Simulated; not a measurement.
# Mg2Tb2, PBE: a self-consistent calculation at fixed positions

Program: an electronic-structure code (development build), plane waves with its own PAW datasets. The cell matches entry 1538189 of the Crystallography Open Database, at 0.962 times its volume per atom.

## Input

Lengths are in Å, energies in eV and positions fractional. Keys for the starting density, mixing and convergence are left out.

```yaml
crystal:
  lattice:
    - [3.74763747, 0.0, 3.74763747]
    - [0.0, 3.74763747, 0.0]
    - [3.74763747, 0.0, -3.74763747]
  atoms:
    - { symbol: Mg, position: [0.0, 0.0, 0.0] }
    - { symbol: Mg, position: [0.5, 0.0, 0.5] }
    - { symbol: Tb, position: [0.0, 0.5, 0.5] }
    - { symbol: Tb, position: [0.5, 0.5, 0.0] }
kpoints:
  mp_grid: { grid: [4, 5, 4], shift: [0.0, 0.0, 0.0] }
magnetization:
  spin_polarized: true
scf:
  occupations: { method: fermi_dirac }
hamiltonian:
  pseudopotentials: { kind: paw }
  xc: pbe
basis:
  ecutwfc: 420
```

## Result

- Free energy: -23735.4860 eV per cell, -5933.8715 eV per atom (its zero depends on the PAW datasets)
- Energy extrapolated to zero smearing: -23735.2718 eV per cell
- Valence electrons: 58
- k-points at the start of the run: 18
- Spin: collinear
- Total spin moment of the cell: about 12.5 μB

Electrons near each atom are the smooth valence density's integral over a sphere (radii in Å: Mg 1.40, Tb 1.40). The spheres may overlap, only waves up to 11 Å⁻¹ are summed, and the values aren't ionic charges. The spin moments are the program's own, from other spheres that don't overlap.

| Atom | Electrons | Spin moment, μB |
|---|---|---|
| Mg 1 | 9.01 | 0.03 |
| Mg 2 | 9.01 | 0.03 |
| Tb 3 | 16.76 | 5.97 |
| Tb 4 | 16.76 | 5.97 |

Long-wave Fourier components of the smooth valence density, as its integral over the cell times exp(-iG·r), in electrons:

| h k l | d, Å | Re | Im |
|---|---|---|---|
| 0 1 0 | 3.748 | -11.1 | 0.00 |
| 1 0 1 | 3.748 | -11.1 | 0.00 |
| 1 0 -1 | 3.748 | -11.1 | 0.00 |
| 0 0 2 | 2.650 | 34.1 | 0.00 |
| 1 1 1 | 2.650 | 34.1 | 0.00 |
| 1 1 -1 | 2.650 | 34.1 | 0.00 |
| 1 -1 1 | 2.650 | 34.1 | 0.00 |
| 1 -1 -1 | 2.650 | 34.1 | 0.00 |
| 2 0 0 | 2.650 | 34.1 | 0.00 |
| 0 1 2 | 2.164 | -5.08 | 0.00 |
| 0 1 -2 | 2.164 | -5.08 | 0.00 |
| 2 1 0 | 2.164 | -5.08 | 0.00 |
| 2 -1 0 | 2.164 | -5.08 | 0.00 |
| 0 2 0 | 1.874 | 25.1 | 0.00 |

This state isn't known to be the ground state. An open f shell has many self-consistent states, and a run often ends in a higher one.
